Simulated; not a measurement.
# Tm2Si2Ti2, PBE: a self-consistent calculation at fixed positions

Program: an electronic-structure code (development build), plane waves with its own PAW datasets. The cell is a known structure type with other elements put in, then strained and with its atoms displaced. It was generated, and needn't be a real material.

## Input

Lengths are in Å, energies in eV and positions fractional. Keys for the starting density, mixing and convergence are left out.

```yaml
crystal:
  lattice:
    - [3.863263, -0.031782, -0.04619]
    - [-0.031782, 3.89832, 0.083652]
    - [-0.087056, 0.157663, 7.419069]
  atoms:
    - { symbol: Tm, position: [0.257024, 0.198189, 0.637913] }
    - { symbol: Tm, position: [0.740707, 0.762789, 0.356843] }
    - { symbol: Si, position: [0.296673, 0.258873, 0.210978] }
    - { symbol: Si, position: [0.803786, 0.742904, 0.752073] }
    - { symbol: Ti, position: [0.726618, 0.255002, 0.043429] }
    - { symbol: Ti, position: [0.245556, 0.759192, 0.973572] }
kpoints:
  mp_grid: { grid: [5, 5, 3], shift: [0.5, 0.5, 0.5] }
magnetization:
  spin_polarized: true
scf:
  occupations: { method: fermi_dirac }
hamiltonian:
  pseudopotentials: { kind: paw }
  xc: pbe
basis:
  ecutwfc: 420
```

## Result

- Free energy: -32095.2794 eV per cell, -5349.2132 eV per atom (its zero depends on the PAW datasets)
- Energy extrapolated to zero smearing: -32095.0084 eV per cell
- Valence electrons: 78
- k-points at the start of the run: 38
- Spin: collinear
- Total spin moment of the cell: about 2.6 μB

Electrons near each atom are the smooth valence density's integral over a sphere (radii in Å: Tm 1.40, Si 1.40, Ti 1.40). The spheres may overlap, only waves up to 11 Å⁻¹ are summed, and the values aren't ionic charges. The spin moments are the program's own, from other spheres that don't overlap.

| Atom | Electrons | Spin moment, μB |
|---|---|---|
| Tm 1 | 20.99 | 1.39 |
| Tm 2 | 20.98 | 1.37 |
| Si 3 | 3.97 | 0.00 |
| Si 4 | 3.64 | 0.01 |
| Ti 5 | 11.35 | -0.01 |
| Ti 6 | 11.15 | -0.02 |

Long-wave Fourier components of the smooth valence density, as its integral over the cell times exp(-iG·r), in electrons:

| h k l | d, Å | Re | Im |
|---|---|---|---|
| 0 0 1 | 7.412 | -4.83 | -1.48 |
| 0 1 0 | 3.895 | 7.22 | 0.86 |
| 1 0 0 | 3.862 | -2.81 | -0.08 |
| 0 0 2 | 3.706 | 4.93 | -2.79 |
| 0 1 1 | 3.510 | 14.6 | 2.95 |
| 1 0 -1 | 3.458 | -26.7 | -1.86 |
| 1 0 1 | 3.393 | 26.7 | 1.41 |
| 0 1 -1 | 3.389 | -22.9 | -3.54 |
| 1 -1 0 | 2.764 | 17.0 | -5.72 |
| 0 1 2 | 2.744 | -35.3 | -3.87 |
| 1 1 0 | 2.721 | -17.2 | -2.59 |
| 1 0 -2 | 2.706 | 23.2 | -2.31 |
| 1 0 2 | 2.644 | -23.7 | -1.04 |
| 1 -1 -1 | 2.631 | -35.5 | 0.69 |

This state isn't known to be the ground state. An open f shell has many self-consistent states, and a run often ends in a higher one.
